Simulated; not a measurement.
# Rb2Cl6Pb2, PBE: a self-consistent calculation at fixed positions

Program: an electronic-structure code (development build), plane waves with its own PAW datasets. The cell is a slab in vacuum. It was generated, and needn't be a real material.

## Input

Lengths are in Å, energies in eV and positions fractional. Keys for the starting density, mixing and convergence are left out.

```yaml
crystal:
  lattice:
    - [9.526467, 0.0, 0.0]
    - [-2.984453, 6.89691, 0.0]
    - [0.0, 0.0, 12.506192]
  atoms:
    - { symbol: Rb, position: [0.046423, 0.555054, 0.173935] }
    - { symbol: Rb, position: [0.480074, 0.250477, 0.136662] }
    - { symbol: Cl, position: [0.734714, 0.65306, 0.30109] }
    - { symbol: Cl, position: [0.031124, 0.016188, 0.193737] }
    - { symbol: Cl, position: [0.687016, 0.093631, 0.302808] }
    - { symbol: Cl, position: [0.798105, 0.132567, 0.027879] }
    - { symbol: Cl, position: [0.468659, 0.789919, 0.154315] }
    - { symbol: Cl, position: [0.294907, 0.406362, 0.355854] }
    - { symbol: Pb, position: [0.774438, 0.897312, 0.162296] }
    - { symbol: Pb, position: [0.507807, 0.774213, 0.324558] }
kpoints:
  mp_grid: { grid: [2, 3, 1], shift: [0.0, 0.5, 0.0] }
magnetization:
  spin_polarized: false
scf:
  occupations: { method: cold, width: 0.137 }
  lower_state_search: "off"
hamiltonian:
  pseudopotentials: { kind: paw }
  xc: pbe
basis:
  ecutwfc: 420
```

## Result

- Free energy: -36832.0136 eV per cell, -3683.2014 eV per atom (its zero depends on the PAW datasets)
- Energy extrapolated to zero smearing: -36832.0136 eV per cell
- Valence electrons: 88
- k-points at the start of the run: 4
- Spin: not polarised

Electrons near each atom are the smooth valence density's integral over a sphere (radii in Å: Rb 1.40, Cl 1.28, Pb 1.40). The spheres may overlap, only waves up to 11 Å⁻¹ are summed, and the values aren't ionic charges.

| Atom | Electrons |
|---|---|
| Rb 1 | 7.42 |
| Rb 2 | 7.42 |
| Cl 3 | 6.31 |
| Cl 4 | 6.34 |
| Cl 5 | 6.37 |
| Cl 6 | 6.30 |
| Cl 7 | 6.48 |
| Cl 8 | 6.19 |
| Pb 9 | 12.37 |
| Pb 10 | 12.35 |

Long-wave Fourier components of the smooth valence density, as its integral over the cell times exp(-iG·r), in electrons:

| h k l | d, Å | Re | Im |
|---|---|---|---|
| 0 0 1 | 12.506 | 14.3 | -68.3 |
| 1 0 0 | 8.743 | -13.9 | 19.9 |
| 1 0 1 | 7.166 | 21.2 | 21.1 |
| 1 0 -1 | 7.166 | -6.02 | -2.32 |
| 1 -1 0 | 6.912 | 6.57 | 27.7 |
| 0 1 0 | 6.897 | 12.8 | 13.0 |
| 0 0 2 | 6.253 | -29.4 | -12.2 |
| 1 -1 1 | 6.049 | 16.6 | -7.61 |
| 1 -1 -1 | 6.049 | -22.9 | 7.32 |
| 0 1 1 | 6.039 | 25.8 | -13.2 |
| 0 1 -1 | 6.039 | -4.46 | 3.80 |
| 1 0 2 | 5.086 | 10.6 | -15.9 |
| 1 0 -2 | 5.086 | -0.82 | 6.32 |
| 1 -1 2 | 4.637 | -12.4 | -5.68 |

This state isn't known to be the ground state.
